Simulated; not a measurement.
# Ba2Ti2O6, r2SCAN: a self-consistent calculation at fixed positions

Program: an electronic-structure code (development build), plane waves with its own PAW datasets. The cell matches entry 2100862 of the Crystallography Open Database, at 1.021 times its volume per atom.

## Input

Lengths are in Å, energies in eV and positions fractional. Keys for the starting density, mixing and convergence are left out.

```yaml
crystal:
  lattice:
    - [8.06729664, 0.0, 0.0]
    - [0.0, 4.03364832, 0.0]
    - [0.0, 0.0, 4.03364832]
  atoms:
    - { symbol: Ba, position: [0.25, 0.5, 0.5] }
    - { symbol: Ba, position: [0.75, 0.5, 0.5] }
    - { symbol: Ti, position: [0.0, 0.0, 0.0] }
    - { symbol: Ti, position: [0.5, 0.0, 0.0] }
    - { symbol: O, position: [0.25, 0.0, 0.0] }
    - { symbol: O, position: [0.75, 0.0, 0.0] }
    - { symbol: O, position: [0.0, 0.5, 0.0] }
    - { symbol: O, position: [0.5, 0.5, 0.0] }
    - { symbol: O, position: [0.0, 0.0, 0.5] }
    - { symbol: O, position: [0.5, 0.0, 0.5] }
kpoints:
  mp_grid: { grid: [3, 5, 5], shift: [0.5, 0.0, 0.0] }
magnetization:
  spin_polarized: false
scf:
  occupations: { method: fermi_dirac }
hamiltonian:
  pseudopotentials: { kind: paw }
  xc: r2scan
basis:
  ecutwfc: 500
```

## Result

- Free energy: -20367.5227 eV per cell, -2036.7523 eV per atom (its zero depends on the PAW datasets)
- Energy extrapolated to zero smearing: -20367.5227 eV per cell
- Valence electrons: 80
- k-points at the start of the run: 12
- Spin: not polarised

Electrons near each atom are the smooth valence density's integral over a sphere (radii in Å: Ba 1.40, Ti 1.40, O 0.95). The spheres may overlap, only waves up to 11 Å⁻¹ are summed, and the values aren't ionic charges.

| Atom | Electrons |
|---|---|
| Ba 1 | 7.42 |
| Ba 2 | 7.42 |
| Ti 3 | 11.50 |
| Ti 4 | 11.50 |
| O 5 | 5.72 |
| O 6 | 5.72 |
| O 7 | 5.72 |
| O 8 | 5.72 |
| O 9 | 5.72 |
| O 10 | 5.72 |

Long-wave Fourier components of the smooth valence density, as its integral over the cell times exp(-iG·r), in electrons:

| h k l | d, Å | Re | Im |
|---|---|---|---|
| 0 0 1 | 4.034 | 17.0 | 0.00 |
| 0 1 0 | 4.034 | 17.0 | 0.00 |
| 2 0 0 | 4.034 | 17.0 | 0.00 |
| 0 1 1 | 2.852 | 11.1 | 0.00 |
| 0 1 -1 | 2.852 | 11.1 | 0.00 |
| 2 0 1 | 2.852 | 11.1 | 0.00 |
| 2 0 -1 | 2.852 | 11.1 | 0.00 |
| 2 1 0 | 2.852 | 11.1 | 0.00 |
| 2 -1 0 | 2.852 | 11.1 | 0.00 |
| 2 1 1 | 2.329 | -14.4 | 0.00 |
| 2 1 -1 | 2.329 | -14.4 | 0.00 |
| 2 -1 1 | 2.329 | -14.4 | 0.00 |
| 2 -1 -1 | 2.329 | -14.4 | 0.00 |
| 0 0 2 | 2.017 | 30.0 | 0.00 |

This state isn't known to be the ground state.
